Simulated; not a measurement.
# Ti3YbB, a composed functional: a self-consistent calculation at fixed positions

Program: an electronic-structure code (development build), plane waves with its own PAW datasets. The cell is a known structure type with other elements put in, at an estimated volume. It was generated, and needn't be a real material.

## Input

Lengths are in Å, energies in eV and positions fractional. Keys for the starting density, mixing and convergence are left out.

```yaml
crystal:
  lattice:
    - [4.10858679, 0.0, 0.0]
    - [0.0, 4.10858679, 0.0]
    - [0.0, 0.0, 4.10858679]
  atoms:
    - { symbol: Ti, position: [0.0, 0.5, 0.5], spin: 1.0 }
    - { symbol: Ti, position: [0.5, 0.0, 0.5], spin: -1.0 }
    - { symbol: Ti, position: [0.5, 0.5, 0.0], spin: 1.0 }
    - { symbol: Yb, position: [0.0, 0.0, 0.0], spin: -1.0 }
    - { symbol: B, position: [0.5, 0.5, 0.5], spin: 0.0 }
kpoints:
  mp_grid: { grid: [5, 5, 5], shift: [0, 0, 0] }
magnetization:
  spin_polarized: true
scf:
  occupations: { method: fermi_dirac }
hamiltonian:
  pseudopotentials: { kind: paw }
  xc:
    exchange: pbe
    correlation: pbe
    exx: { coeff: 0.251, omega: 0.217 }
basis:
  ecutwfc: 420
```

## Result

- Free energy: -21444.1937 eV per cell, -4288.8387 eV per atom (its zero depends on the PAW datasets)
- Energy extrapolated to zero smearing: -21444.1587 eV per cell
- Valence electrons: 63
- k-points at the start of the run: 18
- Spin: collinear
- Total spin moment of the cell: about 2.3 μB

Electrons near each atom are the smooth valence density's integral over a sphere (radii in Å: Ti 1.40, Yb 1.40, B 1.15). The spheres may overlap, only waves up to 11 Å⁻¹ are summed, and the values aren't ionic charges. The spin moments are the program's own, from other spheres that don't overlap.

| Atom | Electrons | Spin moment, μB |
|---|---|---|
| Ti 1 | 11.45 | 0.42 |
| Ti 2 | 11.45 | 0.42 |
| Ti 3 | 11.45 | 0.42 |
| Yb 4 | 22.33 | -0.64 |
| B 5 | 3.62 | 0.07 |

Long-wave Fourier components of the smooth valence density, as its integral over the cell times exp(-iG·r), in electrons:

| h k l | d, Å | Re | Im |
|---|---|---|---|
| 0 0 1 | 4.109 | 7.94 | 0.00 |
| 0 1 0 | 4.109 | 7.94 | 0.00 |
| 1 0 0 | 4.109 | 7.94 | 0.00 |
| 0 1 1 | 2.905 | 10.3 | 0.00 |
| 0 1 -1 | 2.905 | 10.3 | 0.00 |
| 1 0 1 | 2.905 | 10.3 | 0.00 |
| 1 0 -1 | 2.905 | 10.3 | 0.00 |
| 1 1 0 | 2.905 | 10.3 | 0.00 |
| 1 -1 0 | 2.905 | 10.3 | 0.00 |
| 1 1 1 | 2.372 | 30.2 | 0.00 |
| 1 1 -1 | 2.372 | 30.2 | 0.00 |
| 1 -1 1 | 2.372 | 30.2 | 0.00 |
| 1 -1 -1 | 2.372 | 30.2 | 0.00 |
| 0 0 2 | 2.054 | 27.6 | 0.00 |

This state isn't known to be the ground state.
